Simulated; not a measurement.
# Nb2Br8La2, r2SCAN: a self-consistent calculation at fixed positions

Program: an electronic-structure code (development build), plane waves with its own PAW datasets. The cell is a known structure type with other elements put in, at an estimated volume. It was generated, and needn't be a real material.

## Input

Lengths are in Å, energies in eV and positions fractional. Keys for the starting density, mixing and convergence are left out.

```yaml
crystal:
  lattice:
    - [4.703905, 7.335548, 0.0]
    - [4.703905, -7.335548, 0.0]
    - [4.443836, 0.0, -5.097294]
  atoms:
    - { symbol: Nb, position: [0.10545, 0.89455, 0.75] }
    - { symbol: Nb, position: [0.89455, 0.10545, 0.25] }
    - { symbol: Br, position: [0.7884, 0.7234, 0.2032] }
    - { symbol: Br, position: [0.2766, 0.2116, 0.2968] }
    - { symbol: Br, position: [0.2116, 0.2766, 0.7968] }
    - { symbol: Br, position: [0.7234, 0.7884, 0.7032] }
    - { symbol: Br, position: [0.0534, 0.6358, 0.6583] }
    - { symbol: Br, position: [0.3642, 0.9466, 0.8417] }
    - { symbol: Br, position: [0.9466, 0.3642, 0.3417] }
    - { symbol: Br, position: [0.6358, 0.0534, 0.1583] }
    - { symbol: La, position: [0.62886, 0.37114, 0.75] }
    - { symbol: La, position: [0.37114, 0.62886, 0.25] }
kpoints:
  mp_grid: { grid: [3, 3, 4], shift: [0.0, 0.0, 0.5] }
magnetization:
  spin_polarized: false
scf:
  occupations: { method: methfessel_paxton, width: 0.0196 }
  lower_state_search: "off"
hamiltonian:
  pseudopotentials: { kind: paw }
  xc: r2scan
basis:
  ecutwfc: 500
```

## Result

- Free energy: -44011.2917 eV per cell, -3667.6076 eV per atom (its zero depends on the PAW datasets)
- Energy extrapolated to zero smearing: -44011.2918 eV per cell
- Valence electrons: 104
- k-points at the start of the run: 12
- Spin: not polarised

Electrons near each atom are the smooth valence density's integral over a sphere (radii in Å: Nb 1.40, Br 1.40, La 1.40). The spheres may overlap, only waves up to 11 Å⁻¹ are summed, and the values aren't ionic charges.

| Atom | Electrons |
|---|---|
| Nb 1 | 11.47 |
| Nb 2 | 11.47 |
| Br 3 | 6.21 |
| Br 4 | 6.21 |
| Br 5 | 6.21 |
| Br 6 | 6.21 |
| Br 7 | 6.25 |
| Br 8 | 6.25 |
| Br 9 | 6.25 |
| Br 10 | 6.25 |
| La 11 | 8.11 |
| La 12 | 8.11 |

Long-wave Fourier components of the smooth valence density, as its integral over the cell times exp(-iG·r), in electrons:

| h k l | d, Å | Re | Im |
|---|---|---|---|
| 1 -1 0 | 7.335 | 5.83 | 0.00 |
| 0 1 0 | 6.385 | 10.1 | 0.00 |
| 1 0 0 | 6.385 | 10.1 | 0.00 |
| 0 1 1 | 6.125 | -3.18 | 0.00 |
| 1 0 1 | 6.125 | 3.18 | 0.00 |
| 1 -1 1 | 4.186 | 30.3 | 0.00 |
| 1 -1 -1 | 4.186 | -30.3 | 0.00 |
| 1 -2 0 | 4.026 | -4.57 | 0.00 |
| 2 -1 0 | 4.026 | -4.57 | 0.00 |
| 1 -2 -1 | 3.958 | -10.6 | 0.00 |
| 2 -1 1 | 3.958 | 10.6 | 0.00 |
| 0 2 1 | 3.956 | -28.0 | 0.00 |
| 2 0 1 | 3.956 | 28.0 | 0.00 |
| 2 -2 0 | 3.668 | -6.53 | 0.00 |

This state isn't known to be the ground state.
